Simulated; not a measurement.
# Ni3Fe, r2SCAN with spin-orbit coupling: a self-consistent calculation at fixed positions

Program: an electronic-structure code (development build), plane waves with its own PAW datasets. The cell is a known structure type with other elements put in, at an estimated volume. It was generated, and needn't be a real material.

## Input

Lengths are in Å, energies in eV and positions fractional. Keys for the starting density, mixing and convergence are left out.

```yaml
crystal:
  lattice:
    - [0.0, 3.552439, 0.0]
    - [3.552439, 0.0, 0.0]
    - [1.776219, 1.776219, -3.622684]
  atoms:
    - { symbol: Ni, position: [0.75, 0.25, 0.5], spin: 2, spin_axis: [0.40292, 0.40292, -0.82177] }
    - { symbol: Ni, position: [0.25, 0.75, 0.5], spin: -2, spin_axis: [0.40292, 0.40292, -0.82177] }
    - { symbol: Ni, position: [0.5, 0.5, 0.0], spin: 2, spin_axis: [0.40292, 0.40292, -0.82177] }
    - { symbol: Fe, position: [0.0, 0.0, 0.0], spin: -4, spin_axis: [0.40292, 0.40292, -0.82177] }
kpoints:
  mp_grid: { grid: [6, 6, 5], shift: [0.0, 0.0, 0.0] }
magnetization:
  noncollinear: true
  spin_orbit: true
scf:
  occupations: { method: fermi_dirac, width: 0.072 }
hamiltonian:
  pseudopotentials: { kind: paw_fr }
  xc: r2scan
basis:
  ecutwfc: 500
```

## Result

- Free energy: -22016.2815 eV per cell, -5504.0704 eV per atom (its zero depends on the PAW datasets)
- Energy extrapolated to zero smearing: -22016.2515 eV per cell
- Valence electrons: 70
- k-points at the start of the run: 105
- Spin: spinor wavefunctions
- Total spin moment of the cell: about (-2.1, -2.1, 4.3) μB

Electrons near each atom are the smooth valence density's integral over a sphere (radii in Å: Ni 1.38, Fe 1.40). The spheres may overlap, only waves up to 11 Å⁻¹ are summed, and the values aren't ionic charges. The spin moments are the program's own, under a smooth weight round each atom that overlaps its neighbours', so an atom can show some of a neighbour's spin and they needn't add up to the total.

| Atom | Electrons | Spin moment (x, y, z), μB |
|---|---|---|
| Ni 1 | 17.93 | -0.30, -0.30, 0.61 |
| Ni 2 | 17.93 | -0.30, -0.30, 0.61 |
| Ni 3 | 17.92 | -0.32, -0.32, 0.65 |
| Fe 4 | 15.76 | -1.21, -1.21, 2.47 |

Long-wave Fourier components of the smooth valence density, as its integral over the cell times exp(-iG·r), in electrons:

| h k l | d, Å | Re | Im |
|---|---|---|---|
| 0 0 1 | 3.623 | -2.26 | 0.00 |
| 0 1 0 | 3.190 | -2.25 | 0.00 |
| 1 0 0 | 3.190 | -2.25 | 0.00 |
| 0 1 1 | 3.190 | -2.25 | 0.00 |
| 1 0 1 | 3.190 | -2.25 | 0.00 |
| 1 -1 0 | 2.512 | -2.23 | 0.00 |
| 1 1 1 | 2.512 | -2.23 | 0.00 |
| 1 1 0 | 2.064 | 40.7 | 0.00 |
| 1 -1 1 | 2.064 | 40.7 | 0.00 |
| 1 -1 -1 | 2.064 | 40.7 | 0.00 |
| 1 1 2 | 2.064 | 40.7 | 0.00 |
| 0 1 -1 | 1.997 | -2.12 | 0.00 |
| 1 0 -1 | 1.997 | -2.12 | 0.00 |
| 0 1 2 | 1.997 | -2.12 | 0.00 |

This state isn't known to be the ground state.
